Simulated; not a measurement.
# O2TmRb, PBE: a self-consistent calculation at fixed positions

Program: an electronic-structure code (development build), plane waves with its own PAW datasets. The cell is strained, with displaced atoms. It was generated, and needn't be a real material.

## Input

Lengths are in Å, energies in eV and positions fractional. Keys for the starting density, mixing and convergence are left out.

```yaml
crystal:
  lattice:
    - [1.664962, 2.93378, 0.001448]
    - [-1.697974, 2.952839, 0.005673]
    - [0.003061, -1.954477, 6.298177]
  atoms:
    - { symbol: O, position: [0.184148, 0.266341, 0.678898] }
    - { symbol: O, position: [0.810573, 0.76094, 0.339501] }
    - { symbol: Tm, position: [0.490321, 0.511, 0.511817] }
    - { symbol: Rb, position: [0.010726, 0.002496, 0.001657] }
kpoints:
  mp_grid: { grid: [6, 6, 3], shift: [0.5, 0.0, 0.0] }
magnetization:
  spin_polarized: true
scf:
  occupations: { method: fermi_dirac }
hamiltonian:
  pseudopotentials: { kind: paw }
  xc: pbe
basis:
  ecutwfc: 420
```

## Result

- Free energy: -17318.2830 eV per cell, -4329.5707 eV per atom (its zero depends on the PAW datasets)
- Energy extrapolated to zero smearing: -17318.2141 eV per cell
- Valence electrons: 44
- k-points at the start of the run: 54
- Spin: collinear
- Total spin moment of the cell: about 2.0 μB

Electrons near each atom are the smooth valence density's integral over a sphere (radii in Å: O 0.95, Tm 1.40, Rb 1.40). The spheres may overlap, only waves up to 11 Å⁻¹ are summed, and the values aren't ionic charges. The spin moments are the program's own, from other spheres that don't overlap.

| Atom | Electrons | Spin moment, μB |
|---|---|---|
| O 1 | 5.73 | 0.07 |
| O 2 | 5.71 | 0.07 |
| Tm 3 | 21.19 | 1.82 |
| Rb 4 | 7.58 | 0.00 |

Long-wave Fourier components of the smooth valence density, as the integral over the cell of the density times exp(-iG·r), in electrons:

| h k l | d, Å | Re | Im |
|---|---|---|---|
| 0 0 1 | 6.301 | -18.9 | 1.76 |
| 0 0 2 | 3.150 | 15.3 | -1.90 |
| 1 1 -1 | 2.907 | -10.2 | -1.31 |
| 0 1 0 | 2.901 | -11.5 | 1.01 |
| 1 0 0 | 2.872 | -7.82 | -1.14 |
| 1 1 0 | 2.812 | 10.8 | 0.12 |
| 0 1 -1 | 2.800 | 11.2 | 0.27 |
| 1 0 -1 | 2.778 | 9.96 | 1.16 |
| 0 1 1 | 2.497 | 23.9 | -3.09 |
| 1 1 -2 | 2.495 | 23.4 | 2.05 |
| 1 0 1 | 2.474 | 21.8 | -0.64 |
| 1 1 1 | 2.325 | -4.84 | 0.12 |
| 0 1 -2 | 2.314 | -4.19 | -0.84 |
| 1 0 -2 | 2.305 | -6.05 | -2.30 |

This state isn't known to be the ground state. An open f shell has many self-consistent states, and a run often ends in a higher one.
